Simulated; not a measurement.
# Pb2Sb2N4Cl2, PBE: a self-consistent calculation at fixed positions

Program: an electronic-structure code (development build), plane waves with its own PAW datasets. The cell is a known structure type with other elements put in, then strained and with its atoms displaced. It was generated, and needn't be a real material.

## Input

Lengths are in Å, energies in eV and positions fractional. Keys for the starting density, mixing and convergence are left out.

```yaml
crystal:
  lattice:
    - [5.684685, 0.0054, 0.016407]
    - [2.836442, -6.26373, 0.002121]
    - [-0.015953, -0.005412, -5.563593]
  atoms:
    - { symbol: Pb, position: [0.378025, 0.238366, 0.780689] }
    - { symbol: Pb, position: [0.581499, 0.765873, 0.249107] }
    - { symbol: Sb, position: [0.060551, 0.844756, 0.731625] }
    - { symbol: Sb, position: [0.932555, 0.144756, 0.218794] }
    - { symbol: "N", position: [0.201431, 0.997683, 0.988488] }
    - { symbol: "N", position: [0.774451, 0.001656, 0.502335] }
    - { symbol: "N", position: [0.756735, 0.003684, 0.002477] }
    - { symbol: "N", position: [0.213748, 0.007073, 0.511951] }
    - { symbol: Cl, position: [0.75008, 0.540782, 0.74447] }
    - { symbol: Cl, position: [0.282673, 0.495073, 0.240199] }
kpoints:
  mp_grid: { grid: [4, 3, 3], shift: [0.5, 0.0, 0.5] }
magnetization:
  spin_polarized: false
scf:
  occupations: { method: fermi_dirac }
  lower_state_search: "off"
hamiltonian:
  pseudopotentials: { kind: paw }
  xc: pbe
basis:
  ecutwfc: 420
```

## Result

- Free energy: -40472.2586 eV per cell, -4047.2259 eV per atom (its zero depends on the PAW datasets)
- Energy extrapolated to zero smearing: -40472.1399 eV per cell
- Valence electrons: 92
- k-points at the start of the run: 18
- Spin: not polarised

Electrons near each atom are the smooth valence density's integral over a sphere (radii in Å: Pb 1.40, Sb 1.40, N 1.02, Cl 1.28). The spheres may overlap, only waves up to 11 Å⁻¹ are summed, and the values aren't ionic charges.

| Atom | Electrons |
|---|---|
| Pb 1 | 11.82 |
| Pb 2 | 11.80 |
| Sb 3 | 13.39 |
| Sb 4 | 13.45 |
| N 5 | 4.88 |
| N 6 | 4.71 |
| N 7 | 4.74 |
| N 8 | 4.70 |
| Cl 9 | 6.16 |
| Cl 10 | 6.17 |

Long-wave Fourier components of the smooth valence density, as its integral over the cell times exp(-iG·r), in electrons:

| h k l | d, Å | Re | Im |
|---|---|---|---|
| 0 1 0 | 6.266 | 23.6 | 1.52 |
| 0 0 1 | 5.564 | 3.35 | 0.64 |
| 1 0 0 | 5.181 | 6.86 | -1.34 |
| 1 1 0 | 5.173 | 8.99 | -0.19 |
| 0 1 1 | 4.164 | 0.98 | -4.34 |
| 0 1 -1 | 4.156 | 0.32 | -4.29 |
| 1 0 -1 | 3.803 | -10.9 | -3.15 |
| 1 1 -1 | 3.797 | 14.1 | 3.83 |
| 1 1 1 | 3.780 | -14.6 | -3.59 |
| 1 0 1 | 3.780 | 9.37 | 2.63 |
| 1 -1 0 | 3.369 | 17.5 | 1.42 |
| 1 2 0 | 3.363 | 17.1 | 0.90 |
| 0 2 0 | 3.133 | 0.12 | -2.00 |
| 1 -1 -1 | 2.888 | -34.5 | 0.20 |

This state isn't known to be the ground state.
